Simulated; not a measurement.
# PtOsF6, a composed functional: a self-consistent calculation at fixed positions

Program: an electronic-structure code (development build), plane waves with its own PAW datasets. The cell is a crystal's, with a point defect. It was generated, and needn't be a real material.

## Input

Lengths are in Å, energies in eV and positions fractional. Keys for the starting density, mixing and convergence are left out.

```yaml
crystal:
  lattice:
    - [5.093479, 0.001509, 0.000998]
    - [-2.545433, 4.409823, -0.000145]
    - [4.8e-05, -2.940005, 4.68992]
  atoms:
    - { symbol: Pt, position: [0.996252, 0.023486, 0.010085] }
    - { symbol: Os, position: [0.506625, 0.024584, 0.504491] }
    - { symbol: F, position: [0.23475, 0.882088, 0.767049] }
    - { symbol: F, position: [0.887432, 0.123412, 0.762507] }
    - { symbol: F, position: [0.652554, 0.530756, 0.750972] }
    - { symbol: F, position: [0.758253, 0.118599, 0.255761] }
    - { symbol: F, position: [0.130512, 0.897884, 0.268974] }
    - { symbol: F, position: [0.35672, 0.501809, 0.272785] }
kpoints:
  mp_grid: { grid: [4, 5, 4], shift: [0.5, 0.0, 0.0] }
magnetization:
  spin_polarized: false
scf:
  occupations: { method: fermi_dirac }
  lower_state_search: "off"
hamiltonian:
  pseudopotentials: { kind: paw }
  xc: { exchange: rpbe, correlation: pbe }
basis:
  ecutwfc: 420
```

## Result

- Free energy: -28787.7400 eV per cell, -3598.4675 eV per atom (its zero depends on the PAW datasets)
- Energy extrapolated to zero smearing: -28787.6988 eV per cell
- Valence electrons: 76
- k-points at the start of the run: 40
- Spin: not polarised

Electrons near each atom are the smooth valence density's integral over a sphere (radii in Å: Pt 1.40, Os 1.40, F 0.96). The spheres may overlap, only waves up to 11 Å⁻¹ are summed, and the values aren't ionic charges.

| Atom | Electrons |
|---|---|
| Pt 1 | 17.88 |
| Os 2 | 15.09 |
| F 3 | 6.75 |
| F 4 | 6.83 |
| F 5 | 6.81 |
| F 6 | 6.86 |
| F 7 | 6.77 |
| F 8 | 6.79 |

Long-wave Fourier components of the smooth valence density, as its integral over the cell times exp(-iG·r), in electrons:

| h k l | d, Å | Re | Im |
|---|---|---|---|
| 0 0 1 | 4.690 | 1.15 | -0.47 |
| 1 0 0 | 4.210 | 4.26 | 0.50 |
| 0 1 -1 | 4.208 | 4.27 | 0.61 |
| 1 -1 0 | 4.208 | 3.50 | 1.39 |
| 0 1 0 | 3.737 | 29.0 | -2.89 |
| 1 0 -1 | 3.737 | 29.5 | 0.63 |
| 1 -1 1 | 3.737 | 28.7 | 2.84 |
| 1 0 1 | 2.751 | 13.4 | 0.45 |
| 0 1 -2 | 2.750 | 13.6 | -2.52 |
| 1 -1 -1 | 2.750 | 11.6 | 2.57 |
| 1 1 -1 | 2.547 | 1.71 | -1.92 |
| 2 -1 0 | 2.547 | 4.17 | 2.28 |
| 1 -2 1 | 2.546 | 3.22 | 3.58 |
| 0 1 1 | 2.373 | 1.01 | -1.02 |

This state isn't known to be the ground state.
